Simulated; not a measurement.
# O2CoHo, PBE: a self-consistent calculation at fixed positions

Program: an electronic-structure code (development build), plane waves with its own PAW datasets. The cell is a known structure type with other elements put in, at an estimated volume. It was generated, and needn't be a real material.

## Input

Lengths are in Å, energies in eV and positions fractional. Keys for the starting density, mixing and convergence are left out.

```yaml
crystal:
  lattice:
    - [1.58579939, 2.74667919, 0.0]
    - [-1.58579939, 2.74667919, 0.0]
    - [0.0, -1.83112013, 5.27773752]
  atoms:
    - { symbol: O, position: [0.2268, 0.2268, 0.6804] }
    - { symbol: O, position: [0.7732, 0.7732, 0.3196] }
    - { symbol: Co, position: [0.0, 0.0, 0.0] }
    - { symbol: Ho, position: [0.5, 0.5, 0.5] }
kpoints:
  mp_grid: { grid: [7, 7, 4], shift: [0.0, 0.0, 0.5] }
magnetization:
  spin_polarized: true
scf:
  occupations: { method: fermi_dirac, width: 0.0254 }
hamiltonian:
  pseudopotentials: { kind: paw }
  xc: pbe
basis:
  ecutwfc: 420
```

## Result

- Free energy: -17580.4175 eV per cell, -4395.1044 eV per atom (its zero depends on the PAW datasets)
- Energy extrapolated to zero smearing: -17580.4167 eV per cell
- Valence electrons: 50
- k-points at the start of the run: 98 (the crystal's symmetry wasn't imposed)
- Spin: collinear
- Total spin moment of the cell: about 6.0 μB

Electrons near each atom are the smooth valence density's integral over a sphere (radii in Å: O 0.95, Co 1.39, Ho 1.40). The spheres may overlap, only waves up to 11 Å⁻¹ are summed, and the values aren't ionic charges. The spin moments are the program's own, from other spheres that don't overlap.

| Atom | Electrons | Spin moment, μB |
|---|---|---|
| O 1 | 5.81 | 0.10 |
| O 2 | 5.81 | 0.10 |
| Co 3 | 16.02 | 1.98 |
| Ho 4 | 19.98 | 3.77 |

Long-wave Fourier components of the smooth valence density, as its integral over the cell times exp(-iG·r), in electrons:

| h k l | d, Å | Re | Im |
|---|---|---|---|
| 0 0 1 | 5.278 | -7.24 | 0.00 |
| 0 1 0 | 2.706 | 0.54 | 0.00 |
| 1 0 0 | 2.706 | 0.54 | 0.00 |
| 1 1 -1 | 2.706 | 0.54 | 0.00 |
| 0 0 2 | 2.639 | 18.9 | 0.00 |
| 0 1 -1 | 2.595 | 16.0 | 0.00 |
| 1 0 -1 | 2.595 | 16.0 | 0.00 |
| 1 1 0 | 2.595 | 16.0 | 0.00 |
| 0 1 1 | 2.257 | 27.2 | 0.00 |
| 1 0 1 | 2.257 | 27.2 | 0.00 |
| 1 1 -2 | 2.257 | 27.2 | 0.00 |
| 0 1 -2 | 2.075 | 4.58 | 0.00 |
| 1 0 -2 | 2.075 | 4.58 | 0.00 |
| 1 1 1 | 2.075 | 4.58 | 0.00 |

This state isn't known to be the ground state. An open f shell has many self-consistent states, and a run often ends in a higher one.
